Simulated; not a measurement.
# H2HgCs2, LC-ωPBE: a self-consistent calculation at fixed positions

Program: an electronic-structure code (development build), plane waves with its own PAW datasets. The cell is a known structure type with other elements put in, at an estimated volume. It was generated, and needn't be a real material.

## Input

Lengths are in Å, energies in eV and positions fractional. Keys for the starting density, mixing and convergence are left out.

```yaml
crystal:
  lattice:
    - [0.0, 4.398843, 0.0]
    - [4.398843, 0.0, 0.0]
    - [2.199421, 2.199421, -7.33646]
  atoms:
    - { symbol: H, position: [0.136, 0.136, 0.728] }
    - { symbol: H, position: [0.864, 0.864, 0.272] }
    - { symbol: Hg, position: [0.0, 0.0, 0.0] }
    - { symbol: Cs, position: [0.343, 0.343, 0.314] }
    - { symbol: Cs, position: [0.657, 0.657, 0.686] }
kpoints:
  mp_grid: { grid: [3, 3, 1], shift: [0, 0, 0] }
magnetization:
  spin_polarized: false
scf:
  occupations: { method: methfessel_paxton, width: 0.2019 }
hamiltonian:
  pseudopotentials: { kind: paw }
  xc: lc_wpbe
basis:
  ecutwfc: 420
```

## Result

The hybrid ran on the mesh above. Its free energy and density were then corrected to a 4×4×3 mesh, by adding the change that a PBE run showed between the two meshes.

- Free energy: -25171.4483 eV per cell, -5034.2897 eV per atom (its zero depends on the PAW datasets)
- Valence electrons: 40
- k-points at the start of the run: 4
- Spin: not polarised

Electrons near each atom are the smooth valence density's integral over a sphere (radii in Å: H 0.66, Hg 1.40, Cs 1.40). The spheres may overlap, only waves up to 11 Å⁻¹ are summed, and the values aren't ionic charges.

| Atom | Electrons |
|---|---|
| H 1 | 0.63 |
| H 2 | 0.63 |
| Hg 3 | 18.59 |
| Cs 4 | 6.70 |
| Cs 5 | 6.70 |

Long-wave Fourier components of the smooth valence density, as its integral over the cell times exp(-iG·r), in electrons:

| h k l | d, Å | Re | Im |
|---|---|---|---|
| 0 0 1 | 7.337 | 12.3 | 0.00 |
| 0 1 0 | 4.214 | 11.4 | 0.00 |
| 0 1 1 | 4.214 | 11.4 | 0.00 |
| 1 0 0 | 4.214 | 11.4 | 0.00 |
| 1 0 1 | 4.214 | 11.4 | 0.00 |
| 0 0 2 | 3.668 | 6.88 | 0.00 |
| 0 1 2 | 3.271 | 18.7 | 0.00 |
| 1 0 2 | 3.271 | 18.7 | 0.00 |
| 0 1 -1 | 3.271 | 18.7 | 0.00 |
| 1 0 -1 | 3.271 | 18.7 | 0.00 |
| 1 1 1 | 3.111 | 21.2 | 0.00 |
| 1 -1 0 | 3.111 | 21.1 | 0.00 |
| 1 1 2 | 2.864 | 9.58 | 0.00 |
| 1 1 0 | 2.864 | 9.60 | 0.00 |

This state isn't known to be the ground state.
